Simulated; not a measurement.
# Na2Al2H8, RPBE: a self-consistent calculation at fixed positions

Program: an electronic-structure code (development build), plane waves with its own PAW datasets. The cell is strained, with displaced atoms. It was generated, and needn't be a real material.

## Input

Lengths are in Å, energies in eV and positions fractional. Keys for the starting density, mixing and convergence are left out.

```yaml
crystal:
  lattice:
    - [-0.001238, 4.827897, 0.001234]
    - [4.821917, -0.001238, -0.050718]
    - [2.465782, 2.411981, -5.295669]
  atoms:
    - { symbol: Na, position: [0.368322, 0.137591, 0.751953] }
    - { symbol: Na, position: [0.616026, 0.875227, 0.248677] }
    - { symbol: Al, position: [0.878914, 0.640175, 0.735294] }
    - { symbol: Al, position: [0.128667, 0.390545, 0.248652] }
    - { symbol: H, position: [0.631697, 0.302151, 0.922321] }
    - { symbol: H, position: [0.810512, 0.451734, 0.410918] }
    - { symbol: H, position: [0.941857, 0.79511, 0.922541] }
    - { symbol: H, position: [0.285884, 0.130655, 0.420407] }
    - { symbol: H, position: [0.368395, 0.697072, 0.082907] }
    - { symbol: H, position: [0.197037, 0.565217, 0.580524] }
    - { symbol: H, position: [0.053606, 0.222199, 0.083675] }
    - { symbol: H, position: [0.724806, 0.862376, 0.584485] }
kpoints:
  mp_grid: { grid: [4, 4, 4], shift: [0.0, 0.0, 0.0] }
magnetization:
  spin_polarized: false
scf:
  occupations: { method: fermi_dirac }
  lower_state_search: "off"
hamiltonian:
  pseudopotentials: { kind: paw }
  xc: rpbe
basis:
  ecutwfc: 420
```

## Result

- Free energy: -4187.9522 eV per cell, -348.9960 eV per atom (its zero depends on the PAW datasets)
- Energy extrapolated to zero smearing: -4187.9522 eV per cell
- Valence electrons: 32
- k-points at the start of the run: 36
- Spin: not polarised

Electrons near each atom are the smooth valence density's integral over a sphere (radii in Å: Na 1.40, Al 1.40, H 0.66). The spheres may overlap, only waves up to 11 Å⁻¹ are summed, and the values aren't ionic charges.

| Atom | Electrons |
|---|---|
| Na 1 | 8.29 |
| Na 2 | 8.31 |
| Al 3 | 2.48 |
| Al 4 | 2.49 |
| H 5 | 0.70 |
| H 6 | 0.73 |
| H 7 | 0.69 |
| H 8 | 0.70 |
| H 9 | 0.74 |
| H 10 | 0.73 |
| H 11 | 0.70 |
| H 12 | 0.75 |

Long-wave Fourier components of the smooth valence density, as the integral over the cell of the density times exp(-iG·r), in electrons:

| h k l | d, Å | Re | Im |
|---|---|---|---|
| 0 0 1 | 5.270 | 0.09 | -0.09 |
| 0 1 1 | 4.420 | 8.58 | -0.41 |
| 1 0 0 | 4.390 | -8.05 | -0.55 |
| 1 0 1 | 4.388 | 7.70 | 0.50 |
| 0 1 0 | 4.350 | 7.69 | -0.16 |
| 1 -1 0 | 3.412 | 0.48 | 0.02 |
| 1 1 1 | 3.411 | -0.70 | 0.05 |
| 1 -1 -1 | 2.884 | -13.8 | -1.22 |
| 1 1 2 | 2.882 | 14.0 | 0.14 |
| 0 1 2 | 2.868 | -6.90 | 0.45 |
| 1 -1 1 | 2.845 | 13.9 | 1.42 |
| 1 1 0 | 2.845 | -13.8 | -0.01 |
| 1 0 -1 | 2.841 | -7.77 | -0.44 |
| 1 0 2 | 2.840 | 7.92 | 0.33 |

This state isn't known to be the ground state.
